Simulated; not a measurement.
# Zr4Re7Bi, a composed functional: a self-consistent calculation at fixed positions

Program: an electronic-structure code (development build), plane waves with its own PAW datasets. The cell is a crystal's, with a point defect. It was generated, and needn't be a real material.

## Input

Lengths are in Å, energies in eV and positions fractional. Keys for the starting density, mixing and convergence are left out.

```yaml
crystal:
  lattice:
    - [5.600047, -0.088012, 0.051202]
    - [-2.876244, 4.783578, 0.00809]
    - [0.08363, 0.063541, 8.913328]
  atoms:
    - { symbol: Zr, position: [0.343955, 0.679266, 0.038468] }
    - { symbol: Zr, position: [0.658269, 0.339755, 0.547041] }
    - { symbol: Zr, position: [0.325951, 0.631027, 0.437919] }
    - { symbol: Zr, position: [0.638831, 0.292089, 0.936084] }
    - { symbol: Re, position: [0.803149, 0.637512, 0.27214] }
    - { symbol: Re, position: [0.152025, 0.820379, 0.756709] }
    - { symbol: Re, position: [0.296343, 0.118827, 0.263974] }
    - { symbol: Re, position: [0.174387, 0.34311, 0.769156] }
    - { symbol: Re, position: [0.878875, 0.167412, 0.281402] }
    - { symbol: Re, position: [0.608213, 0.863412, 0.732481] }
    - { symbol: Re, position: [0.945118, 0.989904, 0.004305] }
    - { symbol: Bi, position: [0.9834, 0.965399, 0.486973] }
kpoints:
  mp_grid: { grid: [4, 4, 2], shift: [0.5, 0.5, 0.0] }
magnetization:
  spin_polarized: false
scf:
  occupations: { method: fermi_dirac }
  lower_state_search: "off"
hamiltonian:
  pseudopotentials: { kind: paw }
  xc: { exchange: { pbe: 0.25, b88: 0.75 }, correlation: lda }
basis:
  ecutwfc: 420
```

## Result

- Free energy: -106365.3252 eV per cell, -8863.7771 eV per atom (its zero depends on the PAW datasets)
- Energy extrapolated to zero smearing: -106365.1159 eV per cell
- Valence electrons: 168
- k-points at the start of the run: 16
- Spin: not polarised

Electrons near each atom are the smooth valence density's integral over a sphere (radii in Å: Zr 1.40, Re 1.40, Bi 1.40). The spheres may overlap, only waves up to 11 Å⁻¹ are summed, and the values aren't ionic charges.

| Atom | Electrons |
|---|---|
| Zr 1 | 9.98 |
| Zr 2 | 10.06 |
| Zr 3 | 10.06 |
| Zr 4 | 9.92 |
| Re 5 | 13.83 |
| Re 6 | 13.71 |
| Re 7 | 13.87 |
| Re 8 | 13.66 |
| Re 9 | 13.96 |
| Re 10 | 13.79 |
| Re 11 | 13.57 |
| Bi 12 | 13.64 |

Long-wave Fourier components of the smooth valence density, as its integral over the cell times exp(-iG·r), in electrons:

| h k l | d, Å | Re | Im |
|---|---|---|---|
| 0 0 1 | 8.912 | -4.82 | -0.57 |
| 1 -1 0 | 4.888 | 14.2 | 5.17 |
| 1 0 0 | 4.753 | 14.7 | -0.53 |
| 0 1 0 | 4.737 | 18.8 | 2.11 |
| 0 0 2 | 4.456 | -17.3 | 15.3 |
| 1 -1 1 | 4.302 | -13.0 | -5.60 |
| 1 -1 -1 | 4.270 | 7.63 | 14.7 |
| 1 0 1 | 4.235 | 8.80 | -9.80 |
| 0 1 1 | 4.209 | -5.68 | -1.60 |
| 0 1 -1 | 4.158 | 10.8 | -0.01 |
| 1 0 -1 | 4.154 | -11.9 | 4.97 |
| 1 -1 2 | 3.308 | 1.93 | 2.70 |
| 1 0 2 | 3.289 | -1.35 | 12.7 |
| 1 -1 -2 | 3.278 | 1.88 | -0.62 |

This state isn't known to be the ground state.
